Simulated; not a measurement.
# Pt5Sb5Mn5, PBE: a self-consistent calculation at fixed positions

Program: an electronic-structure code (development build), plane waves with its own PAW datasets. The cell is a slab in vacuum. It was generated, and needn't be a real material.

## Input

Lengths are in Å, energies in eV and positions fractional. Keys for the starting density, mixing and convergence are left out.

```yaml
crystal:
  lattice:
    - [4.300145, 0.0, 0.0]
    - [-2.1285, -3.751866, 0.0]
    - [0.0, 0.0, 26.284545]
  atoms:
    - { symbol: Pt, position: [0.423146, 0.591252, 0.068679] }
    - { symbol: Pt, position: [0.741599, 0.245815, 0.203137] }
    - { symbol: Pt, position: [0.096855, 0.929813, 0.333142] }
    - { symbol: Pt, position: [0.418435, 0.591057, 0.470809] }
    - { symbol: Pt, position: [0.745402, 0.230578, 0.605118] }
    - { symbol: Sb, position: [0.095301, 0.911748, 0.032945] }
    - { symbol: Sb, position: [0.414017, 0.581359, 0.168198] }
    - { symbol: Sb, position: [0.746016, 0.246143, 0.298362] }
    - { symbol: Sb, position: [0.091015, 0.937871, 0.438166] }
    - { symbol: Sb, position: [0.416726, 0.582209, 0.572322] }
    - { symbol: Mn, position: [0.762162, 0.248013, 0.096752] }
    - { symbol: Mn, position: [0.078446, 0.904841, 0.233479] }
    - { symbol: Mn, position: [0.410611, 0.582148, 0.371692] }
    - { symbol: Mn, position: [0.75798, 0.260643, 0.502851] }
    - { symbol: Mn, position: [0.108745, 0.920448, 0.639538] }
kpoints:
  mp_grid: { grid: [5, 5, 1], shift: [0.5, 0.5, 0.0] }
magnetization:
  spin_polarized: false
scf:
  occupations: { method: fermi_dirac }
  lower_state_search: "off"
hamiltonian:
  pseudopotentials: { kind: paw }
  xc: pbe
basis:
  ecutwfc: 420
```

## Result

- Free energy: -114525.1164 eV per cell, -7635.0078 eV per atom (its zero depends on the PAW datasets)
- Energy extrapolated to zero smearing: -114524.3999 eV per cell
- Valence electrons: 240
- k-points at the start of the run: 13
- Spin: not polarised

Electrons near each atom are the smooth valence density's integral over a sphere (radii in Å: Pt 1.40, Sb 1.40, Mn 1.40). The spheres may overlap, only waves up to 11 Å⁻¹ are summed, and the values aren't ionic charges.

| Atom | Electrons |
|---|---|
| Pt 1 | 17.22 |
| Pt 2 | 17.31 |
| Pt 3 | 17.19 |
| Pt 4 | 17.28 |
| Pt 5 | 17.14 |
| Sb 6 | 13.14 |
| Sb 7 | 13.24 |
| Sb 8 | 13.30 |
| Sb 9 | 13.24 |
| Sb 10 | 13.24 |
| Mn 11 | 14.36 |
| Mn 12 | 14.43 |
| Mn 13 | 14.30 |
| Mn 14 | 14.36 |
| Mn 15 | 14.11 |

Long-wave Fourier components of the smooth valence density, as its integral over the cell times exp(-iG·r), in electrons:

| h k l | d, Å | Re | Im |
|---|---|---|---|
| 0 0 1 | 26.285 | -49.9 | -84.0 |
| 0 0 2 | 13.142 | 24.0 | -46.8 |
| 0 0 3 | 8.761 | 1.81 | 0.93 |
| 0 0 4 | 6.571 | -12.8 | -22.6 |
| 0 0 5 | 5.257 | 10.7 | -32.1 |
| 0 0 6 | 4.381 | 0.55 | 0.73 |
| 0 0 7 | 3.755 | -44.0 | -48.0 |
| 0 1 0 | 3.752 | 1.60 | -2.45 |
| 1 0 0 | 3.740 | -3.05 | -1.28 |
| 1 -1 0 | 3.722 | -4.80 | 2.22 |
| 0 1 1 | 3.714 | -1.00 | 1.75 |
| 0 1 -1 | 3.714 | 0.21 | 0.29 |
| 1 0 1 | 3.703 | 2.47 | 3.07 |
| 1 0 -1 | 3.703 | 1.26 | 2.36 |

This state isn't known to be the ground state.
